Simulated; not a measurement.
# Na2Br2, a composed functional: a self-consistent calculation at fixed positions

Program: an electronic-structure code (development build), plane waves with its own PAW datasets. The cell is disordered. It was generated, and needn't be a real material.

## Input

Lengths are in Å, energies in eV and positions fractional. Keys for the starting density, mixing and convergence are left out.

```yaml
crystal:
  lattice:
    - [4.66789, 1.019081, 0.430345]
    - [-0.400767, 4.696202, -0.509807]
    - [-0.0482, -0.10085, 4.900197]
  atoms:
    - { symbol: Na, position: [0.965743, 0.387739, 0.702943] }
    - { symbol: Na, position: [0.497936, 0.960972, 0.870793] }
    - { symbol: Br, position: [0.485998, 0.452813, 0.340801] }
    - { symbol: Br, position: [0.02013, 0.846695, 0.263255] }
kpoints:
  mp_grid: { grid: [4, 4, 4], shift: [0.5, 0.0, 0.5] }
magnetization:
  spin_polarized: false
scf:
  occupations: { method: fermi_dirac, width: 0.0109 }
  lower_state_search: "off"
hamiltonian:
  pseudopotentials: { kind: paw }
  xc: { exchange: { b88: 0.38, rpbe: 0.62 }, correlation: lyp }
basis:
  ecutwfc: 420
```

## Result

- Free energy: -8566.2901 eV per cell, -2141.5725 eV per atom (its zero depends on the PAW datasets)
- Energy extrapolated to zero smearing: -8566.2901 eV per cell
- Valence electrons: 32
- k-points at the start of the run: 32
- Spin: not polarised

Electrons near each atom are the smooth valence density's integral over a sphere (radii in Å: Na 1.40, Br 1.40). The spheres may overlap, only waves up to 11 Å⁻¹ are summed, and the values aren't ionic charges.

| Atom | Electrons |
|---|---|
| Na 1 | 8.17 |
| Na 2 | 8.15 |
| Br 3 | 6.13 |
| Br 4 | 6.13 |

Long-wave Fourier components of the smooth valence density, as the integral over the cell of the density times exp(-iG·r), in electrons:

| h k l | d, Å | Re | Im |
|---|---|---|---|
| 0 0 1 | 4.841 | -0.24 | 3.26 |
| 1 0 0 | 4.743 | -0.19 | 0.50 |
| 0 1 0 | 4.663 | -0.31 | -0.48 |
| 0 1 -1 | 3.616 | 2.88 | 2.30 |
| 1 1 0 | 3.564 | -4.97 | -3.13 |
| 1 0 1 | 3.556 | -7.17 | 0.58 |
| 1 0 -1 | 3.242 | -3.13 | -1.22 |
| 0 1 1 | 3.149 | 12.3 | 3.26 |
| 1 -1 0 | 3.129 | -8.00 | 1.27 |
| 1 1 -1 | 2.920 | -13.8 | 12.0 |
| 1 -1 1 | 2.833 | -10.9 | -12.8 |
| 1 1 1 | 2.822 | 4.21 | -12.2 |
| 1 -1 -1 | 2.462 | 2.10 | 12.2 |
| 0 0 2 | 2.421 | -7.55 | 4.37 |

This state isn't known to be the ground state.
